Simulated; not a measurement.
# Re2Ga2Si3O4BrBi2, a composed functional: a self-consistent calculation at fixed positions

Program: an electronic-structure code (development build), plane waves with its own PAW datasets. The cell is a stack of two films. It was generated, and needn't be a real material.

## Input

Lengths are in Å, energies in eV and positions fractional. Keys for the starting density, mixing and convergence are left out.

```yaml
crystal:
  lattice:
    - [3.572891, 0.010506, -0.001802]
    - [0.025207, 8.546038, 0.01269]
    - [-0.003902, 0.011454, 7.756715]
  atoms:
    - { symbol: Re, position: [0.963935, 0.709297, 0.091019] }
    - { symbol: Re, position: [0.459644, 0.243776, 0.271792] }
    - { symbol: Ga, position: [0.443463, 0.892664, 0.272405] }
    - { symbol: Ga, position: [0.960573, 0.058556, 0.092678] }
    - { symbol: Si, position: [0.96197, 0.39128, 0.083853] }
    - { symbol: Si, position: [0.462692, 0.56155, 0.272919] }
    - { symbol: O, position: [0.362471, 0.591442, 0.562228] }
    - { symbol: O, position: [0.859384, 0.59142, 0.853622] }
    - { symbol: O, position: [0.352635, 0.915371, 0.574391] }
    - { symbol: O, position: [0.869114, 0.916679, 0.85998] }
    - { symbol: Si, position: [0.363329, 0.759935, 0.855181] }
    - { symbol: Br, position: [0.359453, 0.255122, 0.856436] }
    - { symbol: Bi, position: [0.867876, 0.460664, 0.57101] }
    - { symbol: Bi, position: [0.861732, 0.031874, 0.573221] }
kpoints:
  mp_grid: { grid: [5, 2, 3], shift: [0.0, 0.0, 0.0] }
magnetization:
  spin_polarized: false
scf:
  occupations: { method: cold, width: 0.0179 }
  lower_state_search: "off"
hamiltonian:
  pseudopotentials: { kind: paw }
  xc: { exchange: r2scan, correlation: pbe }
basis:
  ecutwfc: 500
```

## Result

- Free energy: -61128.1829 eV per cell, -4366.2988 eV per atom (its zero depends on the PAW datasets)
- Energy extrapolated to zero smearing: -61128.1829 eV per cell
- Valence electrons: 129
- k-points at the start of the run: 16
- Spin: not polarised

Electrons near each atom are the smooth valence density's integral over a sphere (radii in Å: Re 1.40, Ga 1.40, Si 1.40, O 0.95, Br 1.40, Bi 1.40). The spheres may overlap, only waves up to 11 Å⁻¹ are summed, and the values aren't ionic charges.

| Atom | Electrons |
|---|---|
| Re 1 | 13.66 |
| Re 2 | 13.41 |
| Ga 3 | 12.01 |
| Ga 4 | 11.96 |
| Si 5 | 3.23 |
| Si 6 | 3.33 |
| O 7 | 5.71 |
| O 8 | 5.62 |
| O 9 | 5.77 |
| O 10 | 5.59 |
| Si 11 | 3.09 |
| Br 12 | 6.16 |
| Bi 13 | 12.80 |
| Bi 14 | 12.90 |

Long-wave Fourier components of the smooth valence density, as its integral over the cell times exp(-iG·r), in electrons:

| h k l | d, Å | Re | Im |
|---|---|---|---|
| 0 1 0 | 8.546 | 12.7 | 5.12 |
| 0 0 1 | 7.757 | -1.14 | -11.7 |
| 0 1 1 | 5.752 | 0.34 | -2.10 |
| 0 1 -1 | 5.735 | 7.02 | 16.6 |
| 0 2 0 | 4.273 | 13.3 | -1.50 |
| 0 0 2 | 3.878 | 2.38 | -22.0 |
| 0 2 1 | 3.747 | -18.3 | 5.98 |
| 0 2 -1 | 3.738 | -21.6 | -25.3 |
| 1 0 0 | 3.573 | 9.34 | 8.12 |
| 0 1 2 | 3.536 | -1.49 | 1.07 |
| 0 1 -2 | 3.528 | -7.62 | 8.83 |
| 1 1 0 | 3.303 | 0.07 | 5.09 |
| 1 -1 0 | 3.289 | -1.08 | -6.99 |
| 1 0 -1 | 3.246 | 24.3 | -11.1 |

This state isn't known to be the ground state.
